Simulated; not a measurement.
# Zn2Hg2Ba2, r2SCAN: a self-consistent calculation at fixed positions

Program: an electronic-structure code (development build), plane waves with its own PAW datasets. The cell is a known structure type with other elements put in, at an estimated volume. It was generated, and needn't be a real material.

## Input

Lengths are in Å, energies in eV and positions fractional. Keys for the starting density, mixing and convergence are left out.

```yaml
crystal:
  lattice:
    - [4.725865, 0.0, 0.0]
    - [-2.362932, 4.092721, 0.0]
    - [0.0, 0.0, 9.569851]
  atoms:
    - { symbol: Zn, position: [0.3333, 0.6667, 0.75] }
    - { symbol: Zn, position: [0.6666, 0.3333, 0.25] }
    - { symbol: Hg, position: [0.3333, 0.6667, 0.25] }
    - { symbol: Hg, position: [0.6666, 0.3333, 0.75] }
    - { symbol: Ba, position: [0.0, 0.0, 0.0] }
    - { symbol: Ba, position: [0.0, 0.0, 0.5] }
kpoints:
  mp_grid: { grid: [5, 5, 2], shift: [0.0, 0.0, 0.5] }
magnetization:
  spin_polarized: false
scf:
  occupations: { method: methfessel_paxton, width: 0.0504 }
  lower_state_search: "off"
hamiltonian:
  pseudopotentials: { kind: paw }
  xc: r2scan
basis:
  ecutwfc: 500
```

## Result

- Free energy: -46238.2842 eV per cell, -7706.3807 eV per atom (its zero depends on the PAW datasets)
- Energy extrapolated to zero smearing: -46238.2831 eV per cell
- Valence electrons: 84
- k-points at the start of the run: 9
- Spin: not polarised

Electrons near each atom are the smooth valence density's integral over a sphere (radii in Å: Zn 1.40, Hg 1.40, Ba 1.40). The spheres may overlap, only waves up to 11 Å⁻¹ are summed, and the values aren't ionic charges.

| Atom | Electrons |
|---|---|
| Zn 1 | 11.18 |
| Zn 2 | 11.18 |
| Hg 3 | 18.69 |
| Hg 4 | 18.69 |
| Ba 5 | 7.36 |
| Ba 6 | 7.36 |

Long-wave Fourier components of the smooth valence density, as its integral over the cell times exp(-iG·r), in electrons:

| h k l | d, Å | Re | Im |
|---|---|---|---|
| 0 0 2 | 4.785 | -41.4 | 0.00 |
| 0 1 0 | 4.093 | -14.5 | 0.00 |
| 1 0 0 | 4.093 | -14.5 | -0.01 |
| 1 -1 0 | 4.093 | -14.5 | -0.01 |
| 0 1 1 | 3.763 | 9.08 | 0.00 |
| 0 1 -1 | 3.763 | -9.08 | 0.00 |
| 1 0 1 | 3.763 | -9.08 | 0.00 |
| 1 0 -1 | 3.763 | 9.08 | 0.00 |
| 1 -1 1 | 3.763 | 9.08 | 0.00 |
| 1 -1 -1 | 3.763 | -9.08 | 0.00 |
| 0 1 2 | 3.110 | 28.7 | 0.00 |
| 0 1 -2 | 3.110 | 28.7 | 0.00 |
| 1 0 2 | 3.110 | 28.7 | 0.01 |
| 1 0 -2 | 3.110 | 28.7 | 0.01 |

This state isn't known to be the ground state.
